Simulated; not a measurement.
# Lu2Si2Al, r2SCAN0: a self-consistent calculation at fixed positions

Program: an electronic-structure code (development build), plane waves with its own PAW datasets. The cell is strained, with displaced atoms. It was generated, and needn't be a real material.

## Input

Lengths are in Å, energies in eV and positions fractional. Keys for the starting density, mixing and convergence are left out.

```yaml
crystal:
  lattice:
    - [0.081578, -0.066691, 4.108205]
    - [4.15237, -3.162967, 2.18709]
    - [3.940553, 2.969379, -2.015493]
  atoms:
    - { symbol: Lu, position: [0.4537, 0.73966, 0.702134] }
    - { symbol: Lu, position: [0.467525, 0.311167, 0.228279] }
    - { symbol: Si, position: [0.837321, 0.697191, 0.309452] }
    - { symbol: Si, position: [0.170982, 0.302414, 0.737953] }
    - { symbol: Al, position: [0.959642, 0.036271, 0.001587] }
kpoints:
  mp_grid: { grid: [3, 2, 2], shift: [0, 0, 0] }
magnetization:
  spin_polarized: false
scf:
  occupations: { method: gaussian, width: 0.0513 }
hamiltonian:
  pseudopotentials: { kind: paw }
  xc: r2scan0
basis:
  ecutwfc: 500
```

## Result

The hybrid ran on the mesh above. Its free energy and density were then corrected to a 5×4×4 mesh, by adding the change that an r2SCAN run showed between the two meshes.

- Free energy: -31298.3444 eV per cell, -6259.6689 eV per atom (its zero depends on the PAW datasets)
- Valence electrons: 61
- k-points at the start of the run: 8
- Spin: not polarised

Electrons near each atom are the smooth valence density's integral over a sphere (radii in Å: Lu 1.40, Si 1.40, Al 1.40). The spheres may overlap, only waves up to 11 Å⁻¹ are summed, and the values aren't ionic charges.

| Atom | Electrons |
|---|---|
| Lu 1 | 22.87 |
| Lu 2 | 23.01 |
| Si 3 | 3.40 |
| Si 4 | 3.56 |
| Al 5 | 2.13 |

Long-wave Fourier components of the smooth valence density, as its integral over the cell times exp(-iG·r), in electrons:

| h k l | d, Å | Re | Im |
|---|---|---|---|
| 0 1 0 | 4.955 | -9.41 | 1.09 |
| 0 0 1 | 4.748 | -2.83 | -0.63 |
| 0 1 1 | 4.041 | -32.7 | -3.16 |
| 1 1 0 | 3.720 | 7.62 | 1.05 |
| 1 0 -1 | 3.602 | -0.84 | -0.11 |
| 1 1 -1 | 3.447 | -35.2 | 4.82 |
| 1 0 0 | 3.351 | -33.1 | -8.81 |
| 0 1 -1 | 3.029 | 30.3 | -13.1 |
| 1 2 0 | 2.702 | 28.7 | -2.09 |
| 1 1 1 | 2.590 | 28.5 | 8.69 |
| 1 -1 -1 | 2.569 | 30.2 | 5.75 |
| 1 0 -2 | 2.549 | 30.0 | -5.77 |
| 0 2 1 | 2.503 | 14.9 | -1.51 |
| 0 2 0 | 2.477 | -26.6 | 8.47 |

This state isn't known to be the ground state.
